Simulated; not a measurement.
# BaTiB2O6N, r2SCAN: a self-consistent calculation at fixed positions

Program: an electronic-structure code (development build), plane waves with its own PAW datasets. The cell is a crystal's, with a point defect. It was generated, and needn't be a real material.

## Input

Lengths are in Å, energies in eV and positions fractional. Keys for the starting density, mixing and convergence are left out.

```yaml
crystal:
  lattice:
    - [2.598731, 4.477042, -0.010619]
    - [-2.573581, 4.462522, -0.036746]
    - [-2.553543, 1.452916, 5.419484]
  atoms:
    - { symbol: Ba, position: [0.990097, 0.00442, 0.004557] }
    - { symbol: Ti, position: [0.494976, 0.989439, 0.487219] }
    - { symbol: B, position: [0.770019, 0.46283, 0.301792] }
    - { symbol: B, position: [0.242498, 0.546123, 0.699413] }
    - { symbol: O, position: [0.069807, 0.296096, 0.260259] }
    - { symbol: O, position: [0.639091, 0.780977, 0.284565] }
    - { symbol: O, position: [0.602484, 0.346054, 0.268115] }
    - { symbol: O, position: [0.944749, 0.694946, 0.719292] }
    - { symbol: O, position: [0.354078, 0.227559, 0.703716] }
    - { symbol: O, position: [0.411466, 0.662063, 0.710568] }
    - { symbol: "N", position: [0.01786, 0.022459, 0.509731] }
kpoints:
  mp_grid: { grid: [4, 5, 4], shift: [0.5, 0.5, 0.5] }
magnetization:
  spin_polarized: false
scf:
  occupations: { method: fermi_dirac }
  lower_state_search: "off"
hamiltonian:
  pseudopotentials: { kind: paw }
  xc: r2scan
basis:
  ecutwfc: 500
```

## Result

- Free energy: -12583.7075 eV per cell, -1143.9734 eV per atom (its zero depends on the PAW datasets)
- Energy extrapolated to zero smearing: -12583.6459 eV per cell
- Valence electrons: 69
- k-points at the start of the run: 40
- Spin: not polarised

Electrons near each atom are the smooth valence density's integral over a sphere (radii in Å: Ba 1.40, Ti 1.40, B 1.15, O 0.95, N 1.02). The spheres may overlap, only waves up to 11 Å⁻¹ are summed, and the values aren't ionic charges.

| Atom | Electrons |
|---|---|
| Ba 1 | 7.32 |
| Ti 2 | 11.51 |
| B 3 | 5.44 |
| B 4 | 5.61 |
| O 5 | 5.87 |
| O 6 | 5.93 |
| O 7 | 5.92 |
| O 8 | 5.89 |
| O 9 | 5.84 |
| O 10 | 6.01 |
| N 11 | 4.71 |

Long-wave Fourier components of the smooth valence density, as its integral over the cell times exp(-iG·r), in electrons:

| h k l | d, Å | Re | Im |
|---|---|---|---|
| 0 0 1 | 5.440 | -14.9 | -0.97 |
| 1 0 0 | 4.331 | -4.55 | -0.59 |
| 1 1 0 | 4.323 | -5.11 | -2.20 |
| 0 1 1 | 4.292 | -14.3 | -1.88 |
| 0 1 0 | 3.941 | 7.19 | -0.09 |
| 1 0 -1 | 3.926 | -1.24 | 0.59 |
| 1 1 1 | 3.902 | -0.75 | 2.43 |
| 1 1 -1 | 3.030 | 18.3 | 0.70 |
| 1 0 1 | 3.024 | 19.6 | 2.00 |
| 0 1 2 | 2.991 | 21.8 | 1.72 |
| 0 0 2 | 2.720 | -12.6 | -2.11 |
| 0 1 -1 | 2.653 | 1.72 | -0.14 |
| 1 0 -2 | 2.635 | 7.68 | 0.74 |
| 1 1 2 | 2.623 | 6.53 | -2.09 |

This state isn't known to be the ground state.
